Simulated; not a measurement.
# P6HfRb2, r2SCAN: a self-consistent calculation at fixed positions

Program: an electronic-structure code (development build), plane waves with its own PAW datasets. The cell is a known structure type with other elements put in, at an estimated volume. It was generated, and needn't be a real material.

## Input

Lengths are in Å, energies in eV and positions fractional. Keys for the starting density, mixing and convergence are left out.

```yaml
crystal:
  lattice:
    - [0.0, 4.817816, 4.817816]
    - [4.817816, 0.0, 4.817816]
    - [4.817816, 4.817816, 0.0]
  atoms:
    - { symbol: P, position: [0.7563, 0.2437, 0.2437] }
    - { symbol: P, position: [0.2437, 0.7563, 0.2437] }
    - { symbol: P, position: [0.2437, 0.7563, 0.7563] }
    - { symbol: P, position: [0.7563, 0.2437, 0.7563] }
    - { symbol: P, position: [0.2437, 0.2437, 0.7563] }
    - { symbol: P, position: [0.7563, 0.7563, 0.2437] }
    - { symbol: Hf, position: [0.0, 0.0, 0.0] }
    - { symbol: Rb, position: [0.25, 0.25, 0.25] }
    - { symbol: Rb, position: [0.75, 0.75, 0.75] }
kpoints:
  mp_grid: { grid: [3, 3, 3], shift: [0.0, 0.0, 0.0] }
magnetization:
  spin_polarized: false
scf:
  occupations: { method: fermi_dirac }
  lower_state_search: "off"
hamiltonian:
  pseudopotentials: { kind: paw }
  xc: r2scan
basis:
  ecutwfc: 500
```

## Result

- Free energy: -26838.9607 eV per cell, -2982.1067 eV per atom (its zero depends on the PAW datasets)
- Energy extrapolated to zero smearing: -26838.8463 eV per cell
- Valence electrons: 74
- k-points at the start of the run: 4
- Spin: not polarised

Electrons near each atom are the smooth valence density's integral over a sphere (radii in Å: P 1.39, Hf 1.40, Rb 1.40). The spheres may overlap, only waves up to 11 Å⁻¹ are summed, and the values aren't ionic charges.

| Atom | Electrons |
|---|---|
| P 1 | 4.20 |
| P 2 | 4.20 |
| P 3 | 4.20 |
| P 4 | 4.20 |
| P 5 | 4.20 |
| P 6 | 4.20 |
| Hf 7 | 24.95 |
| Rb 8 | 7.52 |
| Rb 9 | 7.52 |

Long-wave Fourier components of the smooth valence density, as its integral over the cell times exp(-iG·r), in electrons:

| h k l | d, Å | Re | Im |
|---|---|---|---|
| 0 1 0 | 5.563 | 23.7 | 0.00 |
| 1 0 0 | 5.563 | 23.7 | 0.00 |
| 1 1 1 | 5.563 | 23.7 | 0.00 |
| 0 0 1 | 5.563 | 23.7 | 0.00 |
| 0 1 1 | 4.818 | 15.8 | 0.00 |
| 1 0 1 | 4.818 | 15.8 | 0.00 |
| 1 1 0 | 4.818 | 15.8 | 0.00 |
| 1 -1 0 | 3.407 | 24.2 | 0.00 |
| 0 1 -1 | 3.407 | 24.2 | 0.00 |
| 1 0 -1 | 3.407 | 24.2 | 0.00 |
| 1 2 1 | 3.407 | 24.2 | 0.00 |
| 2 1 1 | 3.407 | 24.2 | 0.00 |
| 1 1 2 | 3.407 | 24.2 | 0.00 |
| 0 2 1 | 2.905 | 16.9 | 0.00 |

This state isn't known to be the ground state.
